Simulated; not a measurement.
# W8Mg8, a composed functional: a self-consistent calculation at fixed positions

Program: an electronic-structure code (development build), plane waves with its own PAW datasets. The cell is a slab in vacuum. It was generated, and needn't be a real material.

## Input

Lengths are in Å, energies in eV and positions fractional. Keys for the starting density, mixing and convergence are left out.

```yaml
crystal:
  lattice:
    - [5.074833, 0.0, 0.0]
    - [-0.021035, -5.809015, 0.0]
    - [0.0, 0.0, 30.112163]
  atoms:
    - { symbol: W, position: [0.262024, 0.161692, 0.037997] }
    - { symbol: W, position: [0.260254, 0.161936, 0.200509] }
    - { symbol: W, position: [0.258669, 0.13982, 0.35772] }
    - { symbol: W, position: [0.259942, 0.130035, 0.516827] }
    - { symbol: W, position: [0.764276, 0.801654, 0.040077] }
    - { symbol: W, position: [0.762168, 0.800584, 0.19862] }
    - { symbol: W, position: [0.748155, 0.788338, 0.359414] }
    - { symbol: W, position: [0.745457, 0.770759, 0.517562] }
    - { symbol: Mg, position: [0.24356, 0.667501, 0.117786] }
    - { symbol: Mg, position: [0.239222, 0.653265, 0.278458] }
    - { symbol: Mg, position: [0.255612, 0.637162, 0.437413] }
    - { symbol: Mg, position: [0.256442, 0.632142, 0.598312] }
    - { symbol: Mg, position: [0.745722, 0.314047, 0.118385] }
    - { symbol: Mg, position: [0.7553, 0.298481, 0.279032] }
    - { symbol: Mg, position: [0.750219, 0.292246, 0.436202] }
    - { symbol: Mg, position: [0.740455, 0.249158, 0.600833] }
kpoints:
  mp_grid: { grid: [4, 3, 1], shift: [0.5, 0.5, 0.0] }
magnetization:
  spin_polarized: false
scf:
  occupations: { method: fermi_dirac, width: 0.0189 }
  lower_state_search: "off"
hamiltonian:
  pseudopotentials: { kind: paw }
  xc: { exchange: r2scan, correlation: pbesol }
basis:
  ecutwfc: 500
```

## Result

- Free energy: -98648.7587 eV per cell, -6165.5474 eV per atom (its zero depends on the PAW datasets)
- Energy extrapolated to zero smearing: -98648.7450 eV per cell
- Valence electrons: 192
- k-points at the start of the run: 6
- Spin: not polarised

Electrons near each atom are the smooth valence density's integral over a sphere (radii in Å: W 1.40, Mg 1.40). The spheres may overlap, only waves up to 11 Å⁻¹ are summed, and the values aren't ionic charges.

| Atom | Electrons |
|---|---|
| W 1 | 11.73 |
| W 2 | 11.69 |
| W 3 | 11.70 |
| W 4 | 11.69 |
| W 5 | 11.73 |
| W 6 | 11.69 |
| W 7 | 11.70 |
| W 8 | 11.69 |
| Mg 9 | 8.56 |
| Mg 10 | 8.56 |
| Mg 11 | 8.57 |
| Mg 12 | 8.56 |
| Mg 13 | 8.55 |
| Mg 14 | 8.56 |
| Mg 15 | 8.56 |
| Mg 16 | 8.55 |

Long-wave Fourier components of the smooth valence density, as its integral over the cell times exp(-iG·r), in electrons:

| h k l | d, Å | Re | Im |
|---|---|---|---|
| 0 0 1 | 30.112 | -32.9 | -80.9 |
| 0 0 2 | 15.056 | 26.4 | -25.3 |
| 0 0 3 | 10.037 | -6.73 | -4.31 |
| 0 0 4 | 7.528 | 1.71 | -25.5 |
| 0 0 5 | 6.022 | 13.4 | -4.35 |
| 0 1 0 | 5.809 | 10.1 | 2.01 |
| 0 1 1 | 5.704 | 6.68 | -5.71 |
| 0 1 -1 | 5.704 | 2.58 | 6.39 |
| 0 1 2 | 5.420 | 5.97 | 4.65 |
| 0 1 -2 | 5.420 | 7.52 | -0.33 |
| 1 0 0 | 5.075 | -1.61 | 0.03 |
| 0 1 3 | 5.028 | 3.61 | -3.23 |
| 0 1 -3 | 5.028 | -0.16 | -1.23 |
| 0 0 6 | 5.019 | 0.24 | -20.4 |

This state isn't known to be the ground state.
